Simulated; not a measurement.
# Mo4Rh4Ge4, PBE: a self-consistent calculation at fixed positions

Program: an electronic-structure code (development build), plane waves with its own PAW datasets. The cell is a known structure type with other elements put in, then strained and with its atoms displaced. It was generated, and needn't be a real material.

## Input

Lengths are in Å, energies in eV and positions fractional. Keys for the starting density, mixing and convergence are left out.

```yaml
crystal:
  lattice:
    - [6.162394, 0.105979, -0.038626]
    - [0.063903, 3.741532, 0.000992]
    - [-0.044349, 0.00189, 7.209596]
  atoms:
    - { symbol: Mo, position: [0.987763, 0.288077, 0.644676] }
    - { symbol: Mo, position: [0.527846, 0.75097, 0.179287] }
    - { symbol: Mo, position: [0.447746, 0.315231, 0.806447] }
    - { symbol: Mo, position: [0.020713, 0.735305, 0.300615] }
    - { symbol: Rh, position: [0.424093, 0.250092, 0.42868] }
    - { symbol: Rh, position: [0.205945, 0.761046, 0.944671] }
    - { symbol: Rh, position: [0.837836, 0.276742, 0.094631] }
    - { symbol: Rh, position: [0.622583, 0.794529, 0.545089] }
    - { symbol: Ge, position: [0.791676, 0.241909, 0.407513] }
    - { symbol: Ge, position: [0.740674, 0.765424, 0.876009] }
    - { symbol: Ge, position: [0.233142, 0.30428, 0.087434] }
    - { symbol: Ge, position: [0.211509, 0.702373, 0.609732] }
kpoints:
  mp_grid: { grid: [3, 5, 3], shift: [0.0, 0.0, 0.0] }
magnetization:
  spin_polarized: false
scf:
  occupations: { method: fermi_dirac }
  lower_state_search: "off"
hamiltonian:
  pseudopotentials: { kind: paw }
  xc: pbe
basis:
  ecutwfc: 420
```

## Result

- Free energy: -62608.3388 eV per cell, -5217.3616 eV per atom (its zero depends on the PAW datasets)
- Energy extrapolated to zero smearing: -62608.1612 eV per cell
- Valence electrons: 180
- k-points at the start of the run: 23
- Spin: not polarised

Electrons near each atom are the smooth valence density's integral over a sphere (radii in Å: Mo 1.40, Rh 1.40, Ge 1.40). The spheres may overlap, only waves up to 11 Å⁻¹ are summed, and the values aren't ionic charges.

| Atom | Electrons |
|---|---|
| Mo 1 | 13.29 |
| Mo 2 | 12.81 |
| Mo 3 | 12.98 |
| Mo 4 | 12.91 |
| Rh 5 | 16.96 |
| Rh 6 | 17.23 |
| Rh 7 | 16.79 |
| Rh 8 | 17.07 |
| Ge 9 | 14.76 |
| Ge 10 | 13.42 |
| Ge 11 | 14.52 |
| Ge 12 | 14.13 |

Long-wave Fourier components of the smooth valence density, as its integral over the cell times exp(-iG·r), in electrons:

| h k l | d, Å | Re | Im |
|---|---|---|---|
| 0 0 1 | 7.209 | -3.91 | -3.93 |
| 1 0 0 | 6.159 | -4.61 | -0.51 |
| 1 0 -1 | 4.712 | 0.18 | -6.23 |
| 1 0 1 | 4.654 | 15.9 | -12.0 |
| 0 1 0 | 3.740 | -9.89 | 0.70 |
| 0 0 2 | 3.605 | 21.0 | -4.71 |
| 0 1 1 | 3.321 | -16.8 | 3.06 |
| 0 1 -1 | 3.319 | 8.97 | 6.22 |
| 1 1 0 | 3.247 | 1.38 | 5.35 |
| 1 -1 0 | 3.149 | -8.63 | 11.7 |
| 1 0 -2 | 3.128 | 5.15 | 8.41 |
| 1 0 2 | 3.094 | -13.2 | -12.2 |
| 2 0 0 | 3.080 | -14.9 | 0.46 |
| 1 1 -1 | 2.967 | 4.05 | -2.79 |

This state isn't known to be the ground state.
